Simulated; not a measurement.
# OCSF4, HSE06: a self-consistent calculation at fixed positions

Program: an electronic-structure code (development build), plane waves with its own PAW datasets. The system is an isolated atom, molecule or cluster in a periodic box.

## Input

Lengths are in Å, energies in eV and positions fractional. Keys for the starting density, mixing and convergence are left out.

```yaml
crystal:
  lattice:
    - [10.333822, 0.0, 0.0]
    - [0.0, 11.353366, 0.0]
    - [0.0, 0.0, 9.658379]
  atoms:
    - { symbol: O, position: [0.53757749, 0.55160783, 0.402563892] }
    - { symbol: C, position: [0.445521544, 0.587238258, 0.496487777] }
    - { symbol: S, position: [0.634582209, 0.44359648, 0.476012054] }
    - { symbol: F, position: [0.370095825, 0.667397093, 0.437981828] }
    - { symbol: F, position: [0.365417791, 0.499846583, 0.53398782] }
    - { symbol: F, position: [0.499501759, 0.63130595, 0.60902728] }
    - { symbol: F, position: [0.577549129, 0.332602907, 0.39097272] }
kpoints:
  mp_grid: { grid: [1, 1, 1], shift: [0, 0, 0] }
magnetization:
  spin_polarized: false
scf:
  occupations: { method: fermi_dirac }
hamiltonian:
  pseudopotentials: { kind: paw }
  xc: hse06
basis:
  ecutwfc: 420
```

## Result

- Free energy: -4949.0271 eV per cell, -707.0039 eV per atom (its zero depends on the PAW datasets)
- Valence electrons: 44
- k-points at the start of the run: 1
- Spin: not polarised

Electrons near each atom are the smooth valence density's integral over a sphere (radii in Å: O 0.95, C 1.06, S 1.32, F 0.96). The spheres may overlap, only waves up to 11 Å⁻¹ are summed, and the values aren't ionic charges.

| Atom | Electrons |
|---|---|
| O 1 | 5.91 |
| C 2 | 6.16 |
| S 3 | 6.02 |
| F 4 | 6.91 |
| F 5 | 6.89 |
| F 6 | 6.91 |
| F 7 | 6.77 |

Long-wave Fourier components of the smooth valence density, as its integral over the cell times exp(-iG·r), in electrons:

| h k l | d, Å | Re | Im |
|---|---|---|---|
| 0 1 0 | 11.353 | -32.3 | 6.93 |
| 1 0 0 | 10.334 | -35.0 | -2.77 |
| 0 0 1 | 9.658 | -37.3 | -5.46 |
| 1 1 0 | 7.642 | 34.0 | -3.96 |
| 1 -1 0 | 7.642 | 17.0 | 8.12 |
| 0 1 1 | 7.356 | 24.0 | -3.24 |
| 0 1 -1 | 7.356 | 31.5 | -9.19 |
| 1 0 1 | 7.056 | 31.8 | 7.45 |
| 1 0 -1 | 7.056 | 26.7 | -0.64 |
| 1 1 1 | 5.993 | -27.3 | -2.76 |
| 1 1 -1 | 5.993 | -30.4 | 8.37 |
| 1 -1 1 | 5.993 | -20.5 | -6.94 |
| 1 -1 -1 | 5.993 | -8.06 | -8.72 |
| 0 2 0 | 5.677 | 8.66 | -9.58 |

This state isn't known to be the ground state.
